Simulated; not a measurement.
# Y2Ag2Bi4, PBE: a self-consistent calculation at fixed positions

Program: an electronic-structure code (development build), plane waves with its own PAW datasets. The cell is a known structure type with other elements put in, then strained and with its atoms displaced. It was generated, and needn't be a real material.

## Input

Lengths are in Å, energies in eV and positions fractional. Keys for the starting density, mixing and convergence are left out.

```yaml
crystal:
  lattice:
    - [4.233381, 0.049355, -0.024069]
    - [-2.073948, 3.612886, -0.015341]
    - [-0.085134, -0.111809, 14.743448]
  atoms:
    - { symbol: "Y", position: [0.988912, 0.97549, 0.002366] }
    - { symbol: "Y", position: [0.011112, 0.999156, 0.502125] }
    - { symbol: Ag, position: [0.34845, 0.669385, 0.250103] }
    - { symbol: Ag, position: [0.679519, 0.341074, 0.751757] }
    - { symbol: Bi, position: [0.319565, 0.658448, 0.082341] }
    - { symbol: Bi, position: [0.658627, 0.330937, 0.582749] }
    - { symbol: Bi, position: [0.342809, 0.675919, 0.412462] }
    - { symbol: Bi, position: [0.673764, 0.339649, 0.916534] }
kpoints:
  mp_grid: { grid: [5, 5, 2], shift: [0.0, 0.5, 0.5] }
magnetization:
  spin_polarized: false
scf:
  occupations: { method: fermi_dirac }
  lower_state_search: "off"
hamiltonian:
  pseudopotentials: { kind: paw }
  xc: pbe
basis:
  ecutwfc: 420
```

## Result

- Free energy: -72456.4437 eV per cell, -9057.0555 eV per atom (its zero depends on the PAW datasets)
- Energy extrapolated to zero smearing: -72456.3570 eV per cell
- Valence electrons: 120
- k-points at the start of the run: 25
- Spin: not polarised

Electrons near each atom are the smooth valence density's integral over a sphere (radii in Å: Y 1.40, Ag 1.40, Bi 1.40). The spheres may overlap, only waves up to 11 Å⁻¹ are summed, and the values aren't ionic charges.

| Atom | Electrons |
|---|---|
| Y 1 | 9.52 |
| Y 2 | 9.47 |
| Ag 3 | 18.26 |
| Ag 4 | 18.22 |
| Bi 5 | 13.31 |
| Bi 6 | 13.29 |
| Bi 7 | 13.28 |
| Bi 8 | 13.29 |

Long-wave Fourier components of the smooth valence density, as its integral over the cell times exp(-iG·r), in electrons:

| h k l | d, Å | Re | Im |
|---|---|---|---|
| 0 0 1 | 14.742 | 0.40 | -0.30 |
| 0 0 2 | 7.371 | 9.86 | 0.35 |
| 0 0 3 | 4.914 | 0.48 | 0.01 |
| 1 0 0 | 3.696 | -20.4 | 1.14 |
| 0 0 4 | 3.685 | 22.1 | -2.19 |
| 0 1 0 | 3.636 | -20.9 | 1.65 |
| 1 -1 0 | 3.622 | -19.8 | -0.61 |
| 1 0 -1 | 3.599 | 42.2 | -1.39 |
| 1 0 1 | 3.570 | -38.9 | 2.78 |
| 0 1 -1 | 3.543 | -41.5 | 1.59 |
| 1 -1 -1 | 3.519 | -41.2 | 0.98 |
| 0 1 1 | 3.518 | 38.6 | -0.09 |
| 1 -1 1 | 3.515 | 39.8 | -1.06 |
| 1 0 -2 | 3.327 | 17.9 | 0.01 |

This state isn't known to be the ground state.
